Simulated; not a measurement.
# Sn2O9PbNb2, PBEsol: a self-consistent calculation at fixed positions

Program: an electronic-structure code (development build), plane waves with its own PAW datasets. The cell is a known structure type with other elements put in, at an estimated volume. It was generated, and needn't be a real material.

## Input

Lengths are in Å, energies in eV and positions fractional. Keys for the starting density, mixing and convergence are left out.

```yaml
crystal:
  lattice:
    - [-2.695464, 2.700863, 0.0]
    - [2.695464, 0.0, 12.530079]
    - [2.695464, 2.700863, 0.0]
  atoms:
    - { symbol: Sn, position: [0.202, 0.404, 0.798] }
    - { symbol: Sn, position: [0.798, 0.596, 0.202] }
    - { symbol: O, position: [0.25, 0.5, 0.25] }
    - { symbol: O, position: [0.5, 0.0, 0.5] }
    - { symbol: Pb, position: [0.0, 0.0, 0.0] }
    - { symbol: O, position: [0.088, 0.176, 0.412] }
    - { symbol: O, position: [0.412, 0.824, 0.088] }
    - { symbol: Nb, position: [0.412, 0.824, 0.588] }
    - { symbol: Nb, position: [0.588, 0.176, 0.412] }
    - { symbol: O, position: [0.324, 0.648, 0.676] }
    - { symbol: O, position: [0.676, 0.352, 0.324] }
    - { symbol: O, position: [0.912, 0.824, 0.588] }
    - { symbol: O, position: [0.588, 0.176, 0.912] }
    - { symbol: O, position: [0.75, 0.5, 0.75] }
kpoints:
  mp_grid: { grid: [5, 2, 5], shift: [0.5, 0.0, 0.5] }
magnetization:
  spin_polarized: false
scf:
  occupations: { method: fermi_dirac }
  lower_state_search: "off"
hamiltonian:
  pseudopotentials: { kind: paw }
  xc: pbesol
basis:
  ecutwfc: 420
```

## Result

- Free energy: -37693.8399 eV per cell, -2692.4171 eV per atom (its zero depends on the PAW datasets)
- Energy extrapolated to zero smearing: -37693.7713 eV per cell
- Valence electrons: 122
- k-points at the start of the run: 18
- Spin: not polarised

Electrons near each atom are the smooth valence density's integral over a sphere (radii in Å: Sn 1.40, O 0.95, Pb 1.40, Nb 1.40). The spheres may overlap, only waves up to 11 Å⁻¹ are summed, and the values aren't ionic charges.

| Atom | Electrons |
|---|---|
| Sn 1 | 12.04 |
| Sn 2 | 12.04 |
| O 3 | 5.60 |
| O 4 | 5.62 |
| Pb 5 | 11.79 |
| O 6 | 5.80 |
| O 7 | 5.80 |
| Nb 8 | 12.21 |
| Nb 9 | 12.21 |
| O 10 | 5.44 |
| O 11 | 5.44 |
| O 12 | 5.80 |
| O 13 | 5.80 |
| O 14 | 5.60 |

Long-wave Fourier components of the smooth valence density, as its integral over the cell times exp(-iG·r), in electrons:

| h k l | d, Å | Re | Im |
|---|---|---|---|
| 0 1 0 | 12.530 | -0.16 | 0.00 |
| 0 2 0 | 6.265 | 7.46 | 0.00 |
| 0 3 0 | 4.177 | -18.6 | 0.00 |
| 0 0 1 | 3.772 | -8.72 | 0.00 |
| 0 1 1 | 3.772 | -8.72 | 0.00 |
| 1 0 0 | 3.772 | -8.72 | 0.00 |
| 1 -1 0 | 3.772 | -8.72 | 0.00 |
| 0 1 -1 | 3.471 | 0.27 | 0.00 |
| 0 2 1 | 3.471 | 0.27 | 0.00 |
| 1 1 0 | 3.471 | 0.27 | 0.00 |
| 1 -2 0 | 3.471 | 0.27 | 0.00 |
| 0 4 0 | 3.132 | -7.91 | 0.00 |
| 0 2 -1 | 3.036 | 25.2 | 0.00 |
| 0 3 1 | 3.036 | 25.2 | 0.00 |

This state isn't known to be the ground state.
